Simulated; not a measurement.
# GdO, a composed functional: a self-consistent calculation at fixed positions

Program: an electronic-structure code (development build), plane waves with its own PAW datasets. The cell matches entry 1539084 of the Crystallography Open Database, at 1.000 times its volume per atom.

## Input

Lengths are in Å, energies in eV and positions fractional. Keys for the starting density, mixing and convergence are left out.

```yaml
crystal:
  lattice:
    - [0.0, 2.699888, 2.699888]
    - [2.699888, 0.0, 2.699888]
    - [2.699888, 2.699888, 0.0]
  atoms:
    - { symbol: Gd, position: [0.0, 0.0, 0.0] }
    - { symbol: O, position: [0.25, 0.25, 0.25] }
kpoints:
  mp_grid: { grid: [6, 6, 6], shift: [0.0, 0.0, 0.0] }
magnetization:
  spin_polarized: false
scf:
  occupations: { method: fermi_dirac, width: 0.0103 }
  lower_state_search: "off"
hamiltonian:
  pseudopotentials: { kind: paw }
  xc:
    exchange: { pbe: { weight: 1.0, kappa: 0.644, mu: 0.1309 } }
    correlation: pbesol
basis:
  ecutwfc: 420
```

## Result

- Free energy: -9792.2681 eV per cell, -4896.1340 eV per atom (its zero depends on the PAW datasets)
- Energy extrapolated to zero smearing: -9792.2592 eV per cell
- Valence electrons: 24
- k-points at the start of the run: 16
- Spin: not polarised

Electrons near each atom are the smooth valence density's integral over a sphere (radii in Å: Gd 1.40, O 0.95). The spheres may overlap, only waves up to 11 Å⁻¹ are summed, and the values aren't ionic charges.

| Atom | Electrons |
|---|---|
| Gd 1 | 15.95 |
| O 2 | 5.63 |

Long-wave Fourier components of the smooth valence density, as its integral over the cell times exp(-iG·r), in electrons:

| h k l | d, Å | Re | Im |
|---|---|---|---|
| 0 0 1 | 3.118 | 10.9 | -4.64 |
| 0 1 0 | 3.118 | 10.9 | -4.64 |
| 1 0 0 | 3.118 | 10.9 | -4.64 |
| 1 1 1 | 3.118 | 10.9 | 4.64 |
| 0 1 1 | 2.700 | 5.44 | 0.00 |
| 1 0 1 | 2.700 | 5.44 | 0.00 |
| 1 1 0 | 2.700 | 5.44 | 0.00 |
| 0 1 -1 | 1.909 | 8.94 | 0.00 |
| 1 0 -1 | 1.909 | 8.94 | 0.00 |
| 1 1 2 | 1.909 | 8.94 | 0.00 |
| 1 -1 0 | 1.909 | 8.94 | 0.00 |
| 1 2 1 | 1.909 | 8.94 | 0.00 |
| 2 1 1 | 1.909 | 8.94 | 0.00 |
| 0 1 2 | 1.628 | 4.48 | 2.09 |

This state isn't known to be the ground state.
